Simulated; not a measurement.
# Au2Pt2I2, PBE: a self-consistent calculation at fixed positions

Program: an electronic-structure code (development build), plane waves with its own PAW datasets. The cell is a known structure type with other elements put in, then strained and with its atoms displaced. It was generated, and needn't be a real material.

## Input

Lengths are in Å, energies in eV and positions fractional. Keys for the starting density, mixing and convergence are left out.

```yaml
crystal:
  lattice:
    - [4.219025, 0.005707, -0.002422]
    - [-2.10457, 3.649376, 0.012847]
    - [-0.009088, -2.402678, 10.030267]
  atoms:
    - { symbol: Au, position: [0.374057, 0.787388, 0.147476] }
    - { symbol: Au, position: [0.639318, 0.256777, 0.85145] }
    - { symbol: Pt, position: [0.31749, 0.617409, 0.915811] }
    - { symbol: Pt, position: [0.728139, 0.433621, 0.1145] }
    - { symbol: I, position: [0.13556, 0.238834, 0.334604] }
    - { symbol: I, position: [0.911191, 0.779329, 0.635967] }
kpoints:
  mp_grid: { grid: [5, 5, 2], shift: [0.5, 0.5, 0.5] }
magnetization:
  spin_polarized: false
scf:
  occupations: { method: fermi_dirac }
  lower_state_search: "off"
hamiltonian:
  pseudopotentials: { kind: paw }
  xc: pbe
basis:
  ecutwfc: 420
```

## Result

- Free energy: -66365.4306 eV per cell, -11060.9051 eV per atom (its zero depends on the PAW datasets)
- Energy extrapolated to zero smearing: -66365.3047 eV per cell
- Valence electrons: 108
- k-points at the start of the run: 25
- Spin: not polarised

Electrons near each atom are the smooth valence density's integral over a sphere (radii in Å: Au 1.40, Pt 1.40, I 1.40). The spheres may overlap, only waves up to 11 Å⁻¹ are summed, and the values aren't ionic charges.

| Atom | Electrons |
|---|---|
| Au 1 | 18.35 |
| Au 2 | 17.98 |
| Pt 3 | 17.19 |
| Pt 4 | 17.18 |
| I 5 | 14.97 |
| I 6 | 14.95 |

Long-wave Fourier components of the smooth valence density, as its integral over the cell times exp(-iG·r), in electrons:

| h k l | d, Å | Re | Im |
|---|---|---|---|
| 0 0 1 | 10.038 | 30.6 | -4.26 |
| 0 0 2 | 5.019 | -8.24 | -3.50 |
| 1 0 0 | 3.632 | -7.45 | -0.77 |
| 1 -1 0 | 3.624 | -11.7 | -3.79 |
| 0 1 -1 | 3.623 | -12.0 | 0.82 |
| 0 1 0 | 3.554 | -15.1 | 2.81 |
| 1 0 -1 | 3.553 | -12.6 | 0.27 |
| 1 -1 1 | 3.543 | -17.1 | 1.55 |
| 0 0 3 | 3.346 | -10.3 | 7.58 |
| 1 0 1 | 3.293 | -38.3 | 0.28 |
| 1 -1 -1 | 3.289 | -37.4 | 2.43 |
| 0 1 -2 | 3.278 | -39.1 | 8.79 |
| 0 1 1 | 3.132 | -19.6 | 2.25 |
| 1 0 -2 | 3.123 | -17.6 | 3.70 |

This state isn't known to be the ground state.
